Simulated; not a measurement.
# Cr2Se2, PBE +U: a self-consistent calculation at fixed positions

Program: an electronic-structure code (development build), plane waves with its own PAW datasets. The cell is a known structure type with other elements put in, at an estimated volume. It was generated, and needn't be a real material.

## Input

Lengths are in Å, energies in eV and positions fractional. Keys for the starting density, mixing and convergence are left out.

```yaml
crystal:
  lattice:
    - [2.6891112, 2.6891112, 0.0]
    - [-2.6891112, 2.6891112, 0.0]
    - [0.0, 0.0, 5.37822241]
  atoms:
    - { symbol: Cr, position: [0.0, 0.0, 0.0], spin: 4.0 }
    - { symbol: Cr, position: [0.5, 0.5, 0.5], spin: 4.0 }
    - { symbol: Se, position: [0.0, 0.0, 0.5] }
    - { symbol: Se, position: [0.5, 0.5, 0.0] }
kpoints:
  mp_grid: { grid: [5, 5, 4], shift: [0.0, 0.0, 0.0] }
magnetization:
  spin_polarized: true
scf:
  occupations: { method: fermi_dirac, width: 0.0124 }
hamiltonian:
  pseudopotentials: { kind: paw }
  xc: pbe
  hubbard:
    projectors: all-electron-ortho-atomic
    sites: [{ species: Cr, l: d, u_eff: 3.79 }]
basis:
  ecutwfc: 420
```

## Result

- Free energy: -17691.8297 eV per cell, -4422.9574 eV per atom (its zero depends on the PAW datasets)
- Energy extrapolated to zero smearing: -17691.8289 eV per cell
- Valence electrons: 60
- k-points at the start of the run: 18
- Spin: collinear
- Total spin moment of the cell: about 8.0 μB

Electrons near each atom are the smooth valence density's integral over a sphere (radii in Å: Cr 1.40, Se 1.40). The spheres may overlap, only waves up to 11 Å⁻¹ are summed, and the values aren't ionic charges. The spin moments are the program's own, from other spheres that don't overlap.

| Atom | Electrons | Spin moment, μB |
|---|---|---|
| Cr 1 | 13.05 | 3.85 |
| Cr 2 | 13.05 | 3.85 |
| Se 3 | 15.17 | -0.26 |
| Se 4 | 15.17 | -0.26 |

Long-wave Fourier components of the smooth valence density, as the integral over the cell of the density times exp(-iG·r), in electrons:

| h k l | d, Å | Re | Im |
|---|---|---|---|
| 0 1 1 | 3.105 | -3.08 | 0.00 |
| 0 1 -1 | 3.105 | -3.08 | 0.00 |
| 1 0 1 | 3.105 | -3.08 | 0.00 |
| 1 0 -1 | 3.105 | -3.08 | 0.00 |
| 0 0 2 | 2.689 | 37.6 | 0.00 |
| 1 1 0 | 2.689 | 37.6 | 0.00 |
| 1 -1 0 | 2.689 | 37.6 | 0.00 |
| 1 1 2 | 1.901 | 27.5 | 0.00 |
| 1 1 -2 | 1.901 | 27.5 | 0.00 |
| 1 -1 2 | 1.901 | 27.5 | 0.00 |
| 1 -1 -2 | 1.901 | 27.5 | 0.00 |
| 0 2 0 | 1.901 | 27.5 | 0.00 |
| 2 0 0 | 1.901 | 27.5 | 0.00 |
| 0 1 3 | 1.622 | -1.95 | 0.00 |

This state isn't known to be the ground state.
